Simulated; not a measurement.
# TeCu2Na2Sb6, LDA: a self-consistent calculation at fixed positions

Program: an electronic-structure code (development build), plane waves with its own PAW datasets. The cell is a known structure type with other elements put in, at an estimated volume. It was generated, and needn't be a real material.

## Input

Lengths are in Å, energies in eV and positions fractional. Keys for the starting density, mixing and convergence are left out.

```yaml
crystal:
  lattice:
    - [3.538117, 5.37926, 0.0]
    - [3.538117, -5.37926, 0.0]
    - [2.964679, 0.0, -6.740944]
  atoms:
    - { symbol: Te, position: [0.0, 0.0, 0.0] }
    - { symbol: Cu, position: [0.66475, 0.33525, 0.0] }
    - { symbol: Cu, position: [0.33525, 0.66475, 0.0] }
    - { symbol: Na, position: [0.18392, 0.81608, 0.5] }
    - { symbol: Na, position: [0.81608, 0.18392, 0.5] }
    - { symbol: Sb, position: [0.3568, 0.0304, 0.7879] }
    - { symbol: Sb, position: [0.9696, 0.6432, 0.2121] }
    - { symbol: Sb, position: [0.6432, 0.9696, 0.2121] }
    - { symbol: Sb, position: [0.0304, 0.3568, 0.7879] }
    - { symbol: Sb, position: [0.7574, 0.7574, 0.836] }
    - { symbol: Sb, position: [0.2426, 0.2426, 0.164] }
kpoints:
  mp_grid: { grid: [3, 3, 3], shift: [0.5, 0.5, 0.5] }
magnetization:
  spin_polarized: false
scf:
  occupations: { method: fermi_dirac, width: 0.1455 }
  lower_state_search: "off"
hamiltonian:
  pseudopotentials: { kind: paw }
  xc: lda
basis:
  ecutwfc: 420
```

## Result

- Free energy: -60875.4506 eV per cell, -5534.1319 eV per atom (its zero depends on the PAW datasets)
- Energy extrapolated to zero smearing: -60875.2166 eV per cell
- Valence electrons: 162
- k-points at the start of the run: 10
- Spin: not polarised

Electrons near each atom are the smooth valence density's integral over a sphere (radii in Å: Te 1.40, Cu 1.40, Na 1.40, Sb 1.40). The spheres may overlap, only waves up to 11 Å⁻¹ are summed, and the values aren't ionic charges.

| Atom | Electrons |
|---|---|
| Te 1 | 15.37 |
| Cu 2 | 18.89 |
| Cu 3 | 18.89 |
| Na 4 | 8.46 |
| Na 5 | 8.46 |
| Sb 6 | 13.45 |
| Sb 7 | 13.45 |
| Sb 8 | 13.45 |
| Sb 9 | 13.45 |
| Sb 10 | 13.44 |
| Sb 11 | 13.44 |

Long-wave Fourier components of the smooth valence density, as its integral over the cell times exp(-iG·r), in electrons:

| h k l | d, Å | Re | Im |
|---|---|---|---|
| 0 0 1 | 6.741 | 59.4 | 0.00 |
| 0 1 0 | 5.549 | 12.1 | 0.00 |
| 1 0 0 | 5.549 | 12.1 | 0.00 |
| 1 -1 0 | 5.379 | -12.3 | 0.00 |
| 0 1 1 | 5.268 | -6.09 | 0.00 |
| 1 0 1 | 5.268 | -6.09 | 0.00 |
| 1 -1 1 | 4.205 | 12.6 | 0.00 |
| 1 -1 -1 | 4.205 | 12.6 | 0.00 |
| 0 1 -1 | 3.703 | -10.5 | 0.00 |
| 1 0 -1 | 3.703 | -10.5 | 0.00 |
| 1 1 1 | 3.525 | 33.9 | 0.00 |
| 0 1 2 | 3.458 | -15.1 | 0.00 |
| 1 0 2 | 3.458 | -15.1 | 0.00 |
| 0 0 2 | 3.370 | 11.0 | 0.00 |

This state isn't known to be the ground state.
